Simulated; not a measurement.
# BrSc2O4Yb, a composed functional +U: a self-consistent calculation at fixed positions

Program: an electronic-structure code (development build), plane waves with its own PAW datasets. The cell is a known structure type with other elements put in, at an estimated volume. It was generated, and needn't be a real material.

## Input

Lengths are in Å, energies in eV and positions fractional. Keys for the starting density, mixing and convergence are left out.

```yaml
crystal:
  lattice:
    - [3.650064, 0.0, 0.0]
    - [0.0, 3.650064, 0.0]
    - [0.0, 0.0, 8.658341]
  atoms:
    - { symbol: Br, position: [0.0, 0.0, 0.5] }
    - { symbol: Sc, position: [0.5, 0.5, 0.7293] }
    - { symbol: Sc, position: [0.5, 0.5, 0.2707] }
    - { symbol: O, position: [0.5, 0.0, 0.851] }
    - { symbol: O, position: [0.0, 0.5, 0.851] }
    - { symbol: O, position: [0.5, 0.0, 0.149] }
    - { symbol: O, position: [0.0, 0.5, 0.149] }
    - { symbol: Yb, position: [0.0, 0.0, 0.0] }
kpoints:
  mp_grid: { grid: [5, 5, 2], shift: [0.0, 0.0, 0.0] }
magnetization:
  spin_polarized: false
scf:
  occupations: { method: fermi_dirac }
hamiltonian:
  pseudopotentials: { kind: paw }
  xc: { exchange: r2scan, correlation: pbe }
  hubbard:
    projectors: all-electron-ortho-atomic
    sites: [{ species: Br, l: p, u_eff: 1.74 }]
basis:
  ecutwfc: 500
```

## Result

- Free energy: -23165.5111 eV per cell, -2895.6889 eV per atom (its zero depends on the PAW datasets)
- Energy extrapolated to zero smearing: -23165.4183 eV per cell
- Valence electrons: 77
- k-points at the start of the run: 12
- Spin: not polarised

Electrons near each atom are the smooth valence density's integral over a sphere (radii in Å: Br 1.40, Sc 1.40, O 0.95, Yb 1.40). The spheres may overlap, only waves up to 11 Å⁻¹ are summed, and the values aren't ionic charges.

| Atom | Electrons |
|---|---|
| Br 1 | 6.19 |
| Sc 2 | 9.72 |
| Sc 3 | 9.72 |
| O 4 | 5.79 |
| O 5 | 5.79 |
| O 6 | 5.79 |
| O 7 | 5.79 |
| Yb 8 | 22.33 |

Eigenvalues of the Hubbard occupation matrices (for one spin):

- Br 1 4p: 0.93 0.93 0.93

Long-wave Fourier components of the smooth valence density, as its integral over the cell times exp(-iG·r), in electrons:

| h k l | d, Å | Re | Im |
|---|---|---|---|
| 0 0 1 | 8.658 | 27.8 | 0.00 |
| 0 0 2 | 4.329 | 1.91 | 0.00 |
| 0 1 0 | 3.650 | 7.77 | 0.00 |
| 1 0 0 | 3.650 | 7.77 | 0.00 |
| 0 1 1 | 3.363 | 15.6 | 0.00 |
| 0 1 -1 | 3.363 | 15.6 | 0.00 |
| 1 0 1 | 3.363 | 15.6 | 0.00 |
| 1 0 -1 | 3.363 | 15.6 | 0.00 |
| 0 0 3 | 2.886 | 0.80 | 0.00 |
| 0 1 2 | 2.791 | 29.6 | 0.00 |
| 0 1 -2 | 2.791 | 29.6 | 0.00 |
| 1 0 2 | 2.791 | 29.6 | 0.00 |
| 1 0 -2 | 2.791 | 29.6 | 0.00 |
| 1 1 0 | 2.581 | 11.3 | 0.00 |

This state isn't known to be the ground state.
